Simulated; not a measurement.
# Co2, LDA: a self-consistent calculation at fixed positions

Program: an electronic-structure code (development build), plane waves with its own PAW datasets. The cell is a known structure type with other elements put in, at an estimated volume. It was generated, and needn't be a real material.

## Input

Lengths are in Å, energies in eV and positions fractional. Keys for the starting density, mixing and convergence are left out.

```yaml
crystal:
  lattice:
    - [1.403101, 2.430238, 0.0]
    - [-1.403101, 2.430238, 0.0]
    - [0.0, 0.0, 4.46891]
  atoms:
    - { symbol: Co, position: [0.33333, 0.33334, 0.25], spin: 1.98, spin_axis: [0.0, 0.0, 1.0] }
    - { symbol: Co, position: [0.66666, 0.66667, 0.75], spin: 1.98, spin_axis: [0.86603, 0.0, -0.5] }
kpoints:
  mp_grid: { grid: [7, 7, 4], shift: [0.0, 0.0, 0.5] }
magnetization:
  noncollinear: true
  spin_orbit: false
scf:
  occupations: { method: methfessel_paxton, width: 0.0261 }
hamiltonian:
  pseudopotentials: { kind: paw }
  xc: lda
basis:
  ecutwfc: 420
```

## Result

The moments were held by a constraint that the input above leaves out: spin_locking {"lock_directions": true}.

- Free energy: -10123.1018 eV per cell, -5061.5509 eV per atom (its zero depends on the PAW datasets)
- Energy extrapolated to zero smearing: -10123.1016 eV per cell
- Valence electrons: 34
- k-points at the start of the run: 16
- Spin: spinor wavefunctions
- Total spin moment of the cell: about (1.5, 0.0, 0.9) μB

Electrons near each atom are the smooth valence density's integral over a sphere (radii in Å: Co 1.39). The spheres may overlap, only waves up to 11 Å⁻¹ are summed, and the values aren't ionic charges. The spin moments are the program's own, under a smooth weight round each atom that overlaps its neighbours', so an atom can show some of a neighbour's spin and they needn't add up to the total.

| Atom | Electrons | Spin moment (x, y, z), μB |
|---|---|---|
| Co 1 | 16.17 | 0.00, 0.00, 1.72 |
| Co 2 | 16.17 | 1.49, 0.00, -0.85 |

Long-wave Fourier components of the smooth valence density, as its integral over the cell times exp(-iG·r), in electrons:

| h k l | d, Å | Re | Im |
|---|---|---|---|
| 1 0 0 | 2.430 | -11.0 | 0.00 |
| 0 1 0 | 2.430 | -11.0 | 0.00 |
| 1 1 0 | 2.430 | -11.0 | 0.00 |
| 0 0 2 | 2.235 | -20.8 | 0.00 |
| 1 0 1 | 2.135 | -17.4 | 0.00 |
| 1 0 -1 | 2.135 | 17.4 | 0.00 |
| 0 1 1 | 2.135 | -17.4 | 0.00 |
| 0 1 -1 | 2.135 | 17.4 | 0.00 |
| 1 1 1 | 2.135 | 17.4 | 0.00 |
| 1 1 -1 | 2.135 | -17.4 | 0.00 |
| 1 0 2 | 1.645 | 7.92 | 0.00 |
| 1 0 -2 | 1.645 | 7.92 | 0.00 |
| 0 1 2 | 1.645 | 7.92 | 0.00 |
| 0 1 -2 | 1.645 | 7.92 | 0.00 |
